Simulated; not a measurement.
# Ni2Mn6N2Tl2Br2, a composed functional +U: a self-consistent calculation at fixed positions

Program: an electronic-structure code (development build), plane waves with its own PAW datasets. The cell is a stack of two films. It was generated, and needn't be a real material.

## Input

Lengths are in Å, energies in eV and positions fractional. Keys for the starting density, mixing and convergence are left out.

```yaml
crystal:
  lattice:
    - [3.94228, 0.003627, 0.029957]
    - [0.003627, 3.909712, -0.025367]
    - [0.122529, -0.103752, 16.237875]
  atoms:
    - { symbol: Ni, position: [0.64874, 0.192961, 0.072607], spin: 2.0 }
    - { symbol: Ni, position: [0.723039, 0.173018, 0.294443], spin: 2.0 }
    - { symbol: Mn, position: [0.217132, 0.153186, 0.169649], spin: 4.5 }
    - { symbol: Mn, position: [0.150178, 0.132433, 0.407567], spin: 4.5 }
    - { symbol: Mn, position: [0.272089, 0.647775, 0.055382], spin: 4.5 }
    - { symbol: Mn, position: [0.287837, 0.716059, 0.280571], spin: 4.5 }
    - { symbol: Mn, position: [0.673432, 0.677207, 0.161049], spin: 4.5 }
    - { symbol: Mn, position: [0.689887, 0.688609, 0.415509], spin: 4.5 }
    - { symbol: "N", position: [0.228464, 0.64726, 0.168421] }
    - { symbol: "N", position: [0.237476, 0.677999, 0.407224] }
    - { symbol: Tl, position: [0.169015, 0.440581, 0.550718] }
    - { symbol: Tl, position: [0.352887, 0.51262, 0.785573] }
    - { symbol: Br, position: [0.738467, 0.07188, 0.682838] }
    - { symbol: Br, position: [0.743364, 0.915776, 0.924443] }
kpoints:
  mp_grid: { grid: [5, 5, 2], shift: [0.5, 0.5, 0.0] }
magnetization:
  spin_polarized: true
scf:
  occupations: { method: fermi_dirac }
hamiltonian:
  pseudopotentials: { kind: paw }
  xc: { exchange: rpbe, correlation: pbe }
  hubbard:
    projectors: all-electron-ortho-atomic
    sites:
      - { species: Mn, l: d, u_eff: 2.41 }
      - { species: Ni, l: d, u_eff: 6.21 }
basis:
  ecutwfc: 420
```

## Result

- Free energy: -64365.6423 eV per cell, -4597.5459 eV per atom (its zero depends on the PAW datasets)
- Energy extrapolated to zero smearing: -64365.5600 eV per cell
- Valence electrons: 176
- k-points at the start of the run: 26
- Spin: collinear
- Total spin moment of the cell: about 9.0 μB

Electrons near each atom are the smooth valence density's integral over a sphere (radii in Å: Ni 1.38, Mn 1.40, N 1.02, Tl 1.40, Br 1.40). The spheres may overlap, only waves up to 11 Å⁻¹ are summed, and the values aren't ionic charges. The spin moments are the program's own, from other spheres that don't overlap.

| Atom | Electrons | Spin moment, μB |
|---|---|---|
| Ni 1 | 17.80 | 0.88 |
| Ni 2 | 17.51 | 0.95 |
| Mn 3 | 15.00 | 3.02 |
| Mn 4 | 14.90 | 3.03 |
| Mn 5 | 14.65 | 3.27 |
| Mn 6 | 14.91 | 3.09 |
| Mn 7 | 15.22 | -2.86 |
| Mn 8 | 14.76 | -3.13 |
| N 9 | 5.41 | -0.06 |
| N 10 | 5.17 | -0.03 |
| Tl 11 | 11.29 | 0.01 |
| Tl 12 | 11.20 | 0.00 |
| Br 13 | 6.10 | 0.00 |
| Br 14 | 6.07 | -0.01 |

Long-wave Fourier components of the smooth valence density, as its integral over the cell times exp(-iG·r), in electrons:

| h k l | d, Å | Re | Im |
|---|---|---|---|
| 0 0 1 | 16.235 | 4.37 | -66.9 |
| 0 0 2 | 8.118 | -9.82 | -8.84 |
| 0 0 3 | 5.412 | -4.69 | -32.3 |
| 0 0 4 | 4.059 | -12.1 | -9.99 |
| 1 0 0 | 3.942 | -17.2 | -9.93 |
| 0 1 0 | 3.909 | -5.56 | 1.02 |
| 1 0 1 | 3.844 | -16.0 | 11.4 |
| 1 0 -1 | 3.817 | -18.5 | -0.49 |
| 0 1 -1 | 3.812 | -0.41 | 11.4 |
| 0 1 1 | 3.790 | 4.27 | -9.95 |
| 1 0 2 | 3.567 | 3.29 | 6.22 |
| 0 1 -2 | 3.540 | 3.36 | -6.33 |
| 1 0 -2 | 3.525 | 11.1 | -6.50 |
| 0 1 2 | 3.505 | -12.4 | 7.26 |

This state isn't known to be the ground state.
